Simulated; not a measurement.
# K2LiAlF6, a composed functional: a self-consistent calculation at fixed positions

Program: an electronic-structure code (development build), plane waves with its own PAW datasets. The cell is disordered. It was generated, and needn't be a real material.

## Input

Lengths are in Å, energies in eV and positions fractional. Keys for the starting density, mixing and convergence are left out.

```yaml
crystal:
  lattice:
    - [5.624817, 0.36995, -0.184309]
    - [0.855987, 4.457254, 0.690033]
    - [-1.042541, -1.278104, 5.117638]
  atoms:
    - { symbol: K, position: [0.393635, 0.974781, 0.755417] }
    - { symbol: K, position: [0.397216, 0.521952, 0.221292] }
    - { symbol: Li, position: [0.964964, 0.013762, 0.330374] }
    - { symbol: Al, position: [0.747054, 0.399868, 0.703224] }
    - { symbol: F, position: [0.654328, 0.87223, 0.188535] }
    - { symbol: F, position: [0.643387, 0.061564, 0.455293] }
    - { symbol: F, position: [0.742238, 0.209661, 0.013892] }
    - { symbol: F, position: [0.951672, 0.001563, 0.860348] }
    - { symbol: F, position: [0.231639, 0.063008, 0.16077] }
    - { symbol: F, position: [0.035594, 0.303528, 0.988597] }
kpoints:
  mp_grid: { grid: [4, 4, 4], shift: [0.5, 0.5, 0.0] }
magnetization:
  spin_polarized: false
scf:
  occupations: { method: fermi_dirac }
  lower_state_search: "off"
hamiltonian:
  pseudopotentials: { kind: paw }
  xc: { exchange: r2scan, correlation: pbesol }
basis:
  ecutwfc: 500
```

## Result

- Free energy: -8696.3154 eV per cell, -869.6315 eV per atom (its zero depends on the PAW datasets)
- Energy extrapolated to zero smearing: -8696.2542 eV per cell
- Valence electrons: 66
- k-points at the start of the run: 32
- Spin: not polarised

Electrons near each atom are the smooth valence density's integral over a sphere (radii in Å: K 1.40, Li 1.40, Al 1.40, F 0.96). The spheres may overlap, only waves up to 11 Å⁻¹ are summed, and the values aren't ionic charges.

| Atom | Electrons |
|---|---|
| K 1 | 7.97 |
| K 2 | 8.00 |
| Li 3 | 3.14 |
| Al 4 | 2.38 |
| F 5 | 6.79 |
| F 6 | 6.80 |
| F 7 | 6.89 |
| F 8 | 6.86 |
| F 9 | 6.83 |
| F 10 | 6.90 |

Long-wave Fourier components of the smooth valence density, as its integral over the cell times exp(-iG·r), in electrons:

| h k l | d, Å | Re | Im |
|---|---|---|---|
| 1 0 0 | 5.337 | -3.98 | 4.65 |
| 0 0 1 | 5.207 | 16.9 | -8.98 |
| 0 1 0 | 4.441 | 23.0 | -11.2 |
| 1 0 -1 | 4.215 | 10.7 | -8.49 |
| 1 1 0 | 3.864 | 2.72 | -2.53 |
| 0 1 -1 | 3.501 | -0.49 | -11.6 |
| 1 1 -1 | 3.488 | -0.25 | -10.4 |
| 1 0 1 | 3.377 | 9.50 | 5.45 |
| 0 1 1 | 3.269 | 2.12 | -4.90 |
| 1 -1 0 | 3.091 | -1.12 | 12.7 |
| 1 1 1 | 2.822 | 7.16 | -7.71 |
| 1 -1 -1 | 2.754 | -3.21 | 11.2 |
| 2 0 0 | 2.668 | -0.85 | -1.32 |
| 2 0 -1 | 2.618 | 7.56 | -6.65 |

This state isn't known to be the ground state.
